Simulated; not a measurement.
# S4Cs2Co2, PBEsol: a self-consistent calculation at fixed positions

Program: an electronic-structure code (development build), plane waves with its own PAW datasets. The cell is a known structure type with other elements put in, then strained and with its atoms displaced. It was generated, and needn't be a real material.

## Input

Lengths are in Å, energies in eV and positions fractional. Keys for the starting density, mixing and convergence are left out.

```yaml
crystal:
  lattice:
    - [-0.144555, -0.059277, 5.692707]
    - [6.87463, 0.169707, -0.190162]
    - [3.651452, 6.132523, -3.006617]
  atoms:
    - { symbol: S, position: [0.973202, 0.289611, 0.964699] }
    - { symbol: S, position: [0.006342, 0.766071, 0.010496] }
    - { symbol: Cs, position: [0.363839, 0.667899, 0.678967] }
    - { symbol: Cs, position: [0.678837, 0.351297, 0.34572] }
    - { symbol: Co, position: [0.234726, 0.976829, 0.017157] }
    - { symbol: Co, position: [0.767166, 0.04283, 0.985016] }
    - { symbol: S, position: [0.663918, 0.869198, 0.292862] }
    - { symbol: S, position: [0.339627, 0.161927, 0.712458] }
kpoints:
  mp_grid: { grid: [4, 3, 3], shift: [0.5, 0.0, 0.5] }
magnetization:
  spin_polarized: false
scf:
  occupations: { method: fermi_dirac }
  lower_state_search: "off"
hamiltonian:
  pseudopotentials: { kind: paw }
  xc: pbesol
basis:
  ecutwfc: 420
```

## Result

- Free energy: -24901.3935 eV per cell, -3112.6742 eV per atom (its zero depends on the PAW datasets)
- Energy extrapolated to zero smearing: -24901.2484 eV per cell
- Valence electrons: 76
- k-points at the start of the run: 18
- Spin: not polarised

Electrons near each atom are the smooth valence density's integral over a sphere (radii in Å: S 1.32, Cs 1.40, Co 1.39). The spheres may overlap, only waves up to 11 Å⁻¹ are summed, and the values aren't ionic charges.

| Atom | Electrons |
|---|---|
| S 1 | 5.41 |
| S 2 | 5.60 |
| Cs 3 | 6.69 |
| Cs 4 | 6.68 |
| Co 5 | 17.08 |
| Co 6 | 17.02 |
| S 7 | 5.20 |
| S 8 | 5.21 |

Long-wave Fourier components of the smooth valence density, as its integral over the cell times exp(-iG·r), in electrons:

| h k l | d, Å | Re | Im |
|---|---|---|---|
| 0 1 1 | 6.085 | 31.9 | -2.12 |
| 0 0 1 | 6.012 | 31.6 | 1.10 |
| 0 1 0 | 5.842 | 28.5 | -1.93 |
| 1 0 -1 | 5.179 | 3.49 | 0.14 |
| 1 0 0 | 5.102 | 0.89 | 1.48 |
| 1 -1 -1 | 4.495 | 1.72 | -0.85 |
| 1 1 0 | 4.270 | 10.9 | -1.74 |
| 1 -1 -2 | 3.683 | -0.60 | -0.05 |
| 0 1 2 | 3.535 | 30.0 | -2.93 |
| 1 -1 0 | 3.523 | -4.75 | 0.00 |
| 1 1 1 | 3.506 | 5.29 | 0.29 |
| 1 1 -1 | 3.457 | 7.16 | -0.17 |
| 0 2 1 | 3.431 | 32.4 | -4.31 |
| 0 1 -1 | 3.392 | 25.6 | -0.45 |

This state isn't known to be the ground state.
